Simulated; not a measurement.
# Tl2, HSE06 with spin-orbit coupling: a self-consistent calculation at fixed positions

Program: an electronic-structure code (development build), plane waves with its own PAW datasets. The cell is strained, with displaced atoms. It was generated, and needn't be a real material.

## Input

Lengths are in Å, energies in eV and positions fractional. Keys for the starting density, mixing and convergence are left out.

```yaml
crystal:
  lattice:
    - [3.342872, 0.008874, 0.005778]
    - [-1.663751, 2.887132, -0.006856]
    - [0.009242, -0.007328, 5.376665]
  atoms:
    - { symbol: Tl, position: [0.344218, 0.65852, 0.254926] }
    - { symbol: Tl, position: [0.657794, 0.323601, 0.762203] }
kpoints:
  mp_grid: { grid: [4, 4, 2], shift: [0, 0, 0] }
magnetization:
  noncollinear: true
  spin_orbit: true
scf:
  occupations: { method: gaussian, width: 0.0355 }
hamiltonian:
  pseudopotentials: { kind: paw_fr }
  xc: hse06
basis:
  ecutwfc: 420
```

## Result

The hybrid ran on the mesh above. Its free energy and density were then corrected to a 6×6×4 mesh, by adding the change that a PBE run showed between the two meshes.

- Free energy: -22913.4855 eV per cell, -11456.7428 eV per atom (its zero depends on the PAW datasets)
- Valence electrons: 26
- k-points at the start of the run: 20
- Spin: spinor wavefunctions, with every site's spin moment under 0.01 μB

Electrons near each atom are the smooth valence density's integral over a sphere (radii in Å: Tl 1.40). The spheres may overlap, only waves up to 11 Å⁻¹ are summed, and the values aren't ionic charges.

| Atom | Electrons |
|---|---|
| Tl 1 | 11.31 |
| Tl 2 | 11.31 |

Long-wave Fourier components of the smooth valence density, as its integral over the cell times exp(-iG·r), in electrons:

| h k l | d, Å | Re | Im |
|---|---|---|---|
| 0 0 1 | 5.377 | 0.47 | -0.03 |
| 1 0 0 | 2.901 | -7.36 | 0.05 |
| 0 1 0 | 2.892 | -6.57 | -0.37 |
| 1 -1 0 | 2.888 | -5.94 | 0.37 |
| 0 0 2 | 2.688 | -12.1 | 1.31 |
| 1 0 1 | 2.555 | -9.58 | 0.58 |
| 1 0 -1 | 2.551 | 9.28 | 0.44 |
| 0 1 -1 | 2.550 | -9.91 | -1.09 |
| 1 -1 1 | 2.549 | 9.89 | -1.16 |
| 0 1 1 | 2.544 | 9.68 | 0.02 |
| 1 -1 -1 | 2.539 | -10.2 | 0.09 |
| 1 0 2 | 1.973 | 3.79 | -0.43 |
| 1 -1 2 | 1.972 | 3.59 | -0.62 |
| 0 1 -2 | 1.972 | 3.33 | 0.55 |

This state isn't known to be the ground state.
